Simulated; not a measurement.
# O2Eu2Cl2, a composed functional: a self-consistent calculation at fixed positions

Program: an electronic-structure code (development build), plane waves with its own PAW datasets. The cell matches entry 1542170 of the Crystallography Open Database, at 0.990 times its volume per atom.

## Input

Lengths are in Å, energies in eV and positions fractional. Keys for the starting density, mixing and convergence are left out.

```yaml
crystal:
  lattice:
    - [3.95098851, 0.0, 0.0]
    - [0.0, 3.95098851, 0.0]
    - [0.0, 0.0, 6.67201434]
  atoms:
    - { symbol: O, position: [0.0, 0.0, 0.0] }
    - { symbol: O, position: [0.5, 0.5, 0.0] }
    - { symbol: Eu, position: [0.0, 0.5, 0.17] }
    - { symbol: Eu, position: [0.5, 0.0, 0.83] }
    - { symbol: Cl, position: [0.0, 0.5, 0.63] }
    - { symbol: Cl, position: [0.5, 0.0, 0.37] }
kpoints:
  mp_grid: { grid: [5, 5, 3], shift: [0.5, 0.5, 0.0] }
magnetization:
  spin_polarized: false
scf:
  occupations: { method: fermi_dirac, width: 0.0119 }
  lower_state_search: "off"
hamiltonian:
  pseudopotentials: { kind: paw }
  xc: { exchange: { slater: 0.21, pbe: 0.79 }, correlation: pbesol }
basis:
  ecutwfc: 420
```

## Result

- Free energy: -20712.4396 eV per cell, -3452.0733 eV per atom (its zero depends on the PAW datasets)
- Energy extrapolated to zero smearing: -20712.4211 eV per cell
- Valence electrons: 60
- k-points at the start of the run: 12
- Spin: not polarised

Electrons near each atom are the smooth valence density's integral over a sphere (radii in Å: O 0.95, Eu 1.40, Cl 1.28). The spheres may overlap, only waves up to 11 Å⁻¹ are summed, and the values aren't ionic charges.

| Atom | Electrons |
|---|---|
| O 1 | 5.69 |
| O 2 | 5.69 |
| Eu 3 | 14.82 |
| Eu 4 | 14.82 |
| Cl 5 | 6.22 |
| Cl 6 | 6.22 |

Long-wave Fourier components of the smooth valence density, as its integral over the cell times exp(-iG·r), in electrons:

| h k l | d, Å | Re | Im |
|---|---|---|---|
| 0 0 1 | 6.672 | 17.2 | 0.00 |
| 0 1 1 | 3.400 | 0.00 | 12.6 |
| 0 1 -1 | 3.400 | 0.00 | -12.6 |
| 1 0 1 | 3.400 | 0.00 | -12.6 |
| 1 0 -1 | 3.400 | 0.00 | 12.6 |
| 0 0 2 | 3.336 | -2.05 | 0.00 |
| 1 1 0 | 2.794 | -15.6 | 0.00 |
| 1 -1 0 | 2.794 | -15.6 | 0.00 |
| 1 1 1 | 2.577 | 3.88 | 0.00 |
| 1 1 -1 | 2.577 | 3.88 | 0.00 |
| 1 -1 1 | 2.577 | 3.88 | 0.00 |
| 1 -1 -1 | 2.577 | 3.88 | 0.00 |
| 0 1 2 | 2.549 | 0.00 | 19.1 |
| 0 1 -2 | 2.549 | 0.00 | -19.1 |

This state isn't known to be the ground state.
